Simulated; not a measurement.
# S16Ti7Cd, r2SCAN: a self-consistent calculation at fixed positions

Program: an electronic-structure code (development build), plane waves with its own PAW datasets. The cell is a crystal's, with a point defect. It was generated, and needn't be a real material.

## Input

Lengths are in Å, energies in eV and positions fractional. Keys for the starting density, mixing and convergence are left out.

```yaml
crystal:
  lattice:
    - [7.005207, 0.000479, 0.053684]
    - [-3.502189, 6.033754, 0.011143]
    - [0.089604, 0.07321, 11.467629]
  atoms:
    - { symbol: S, position: [0.146355, 0.328175, 0.1245] }
    - { symbol: S, position: [0.18632, 0.333214, 0.628582] }
    - { symbol: S, position: [0.160742, 0.832602, 0.126916] }
    - { symbol: S, position: [0.180772, 0.840833, 0.63577] }
    - { symbol: S, position: [0.675501, 0.357022, 0.122316] }
    - { symbol: S, position: [0.640592, 0.311262, 0.619829] }
    - { symbol: S, position: [0.685605, 0.818322, 0.122314] }
    - { symbol: S, position: [0.668576, 0.831425, 0.626482] }
    - { symbol: S, position: [0.337667, 0.162828, 0.372497] }
    - { symbol: S, position: [0.331178, 0.158158, 0.864506] }
    - { symbol: S, position: [0.349147, 0.663589, 0.386309] }
    - { symbol: S, position: [0.343485, 0.696286, 0.886968] }
    - { symbol: S, position: [0.79941, 0.150197, 0.388488] }
    - { symbol: S, position: [0.840247, 0.151017, 0.874285] }
    - { symbol: S, position: [0.874547, 0.687469, 0.379245] }
    - { symbol: S, position: [0.859358, 0.692821, 0.880136] }
    - { symbol: Ti, position: [0.007359, 0.01691, 0.003569] }
    - { symbol: Ti, position: [0.991948, 0.987214, 0.500966] }
    - { symbol: Ti, position: [0.014236, 0.518382, 0.987491] }
    - { symbol: Ti, position: [0.999875, 0.509983, 0.506563] }
    - { symbol: Ti, position: [0.503742, 0.999662, 0.992307] }
    - { symbol: Ti, position: [0.506773, 0.983438, 0.502899] }
    - { symbol: Cd, position: [0.485721, 0.478144, 0.001904] }
    - { symbol: Ti, position: [0.495456, 0.519326, 0.481269] }
kpoints:
  mp_grid: { grid: [3, 3, 2], shift: [0.5, 0.0, 0.0] }
magnetization:
  spin_polarized: false
scf:
  occupations: { method: methfessel_paxton, width: 0.0681 }
  lower_state_search: "off"
hamiltonian:
  pseudopotentials: { kind: paw }
  xc: r2scan
total_charge: -1
basis:
  ecutwfc: 500
```

## Result

- Free energy: -40312.5921 eV per cell, -1679.6913 eV per atom (its zero depends on the PAW datasets)
- Energy extrapolated to zero smearing: -40312.5900 eV per cell
- Valence electrons: 201
- k-points at the start of the run: 10
- Spin: not polarised

Electrons near each atom are the smooth valence density's integral over a sphere (radii in Å: S 1.32, Ti 1.40, Cd 1.40). The spheres may overlap, only waves up to 11 Å⁻¹ are summed, and the values aren't ionic charges.

| Atom | Electrons |
|---|---|
| S 1 | 5.41 |
| S 2 | 5.27 |
| S 3 | 5.32 |
| S 4 | 5.31 |
| S 5 | 5.34 |
| S 6 | 5.32 |
| S 7 | 5.34 |
| S 8 | 5.39 |
| S 9 | 5.31 |
| S 10 | 5.34 |
| S 11 | 5.62 |
| S 12 | 5.54 |
| S 13 | 5.46 |
| S 14 | 5.40 |
| S 15 | 5.44 |
| S 16 | 5.39 |
| Ti 17 | 11.10 |
| Ti 18 | 10.92 |
| Ti 19 | 10.99 |
| Ti 20 | 10.82 |
| Ti 21 | 10.95 |
| Ti 22 | 11.24 |
| Cd 23 | 19.04 |
| Ti 24 | 11.13 |

Long-wave Fourier components of the smooth valence density, as its integral over the cell times exp(-iG·r), in electrons:

| h k l | d, Å | Re | Im |
|---|---|---|---|
| 0 0 1 | 11.466 | 7.93 | 1.26 |
| 1 -1 0 | 6.058 | 8.33 | 0.14 |
| 1 0 0 | 6.058 | -7.48 | -2.56 |
| 0 1 0 | 6.034 | -4.25 | 3.20 |
| 0 0 2 | 5.733 | 89.1 | 2.38 |
| 1 0 1 | 5.401 | -3.08 | -2.11 |
| 1 -1 1 | 5.372 | 7.92 | -5.59 |
| 0 1 1 | 5.368 | -7.41 | -1.33 |
| 1 -1 -1 | 5.341 | 8.69 | 0.89 |
| 1 0 -1 | 5.313 | -5.99 | -3.33 |
| 0 1 -1 | 5.312 | -8.17 | -6.97 |
| 1 0 2 | 4.206 | -6.90 | -2.07 |
| 0 1 2 | 4.183 | -9.22 | 2.53 |
| 1 -1 2 | 4.179 | 5.59 | 1.53 |

This state isn't known to be the ground state.
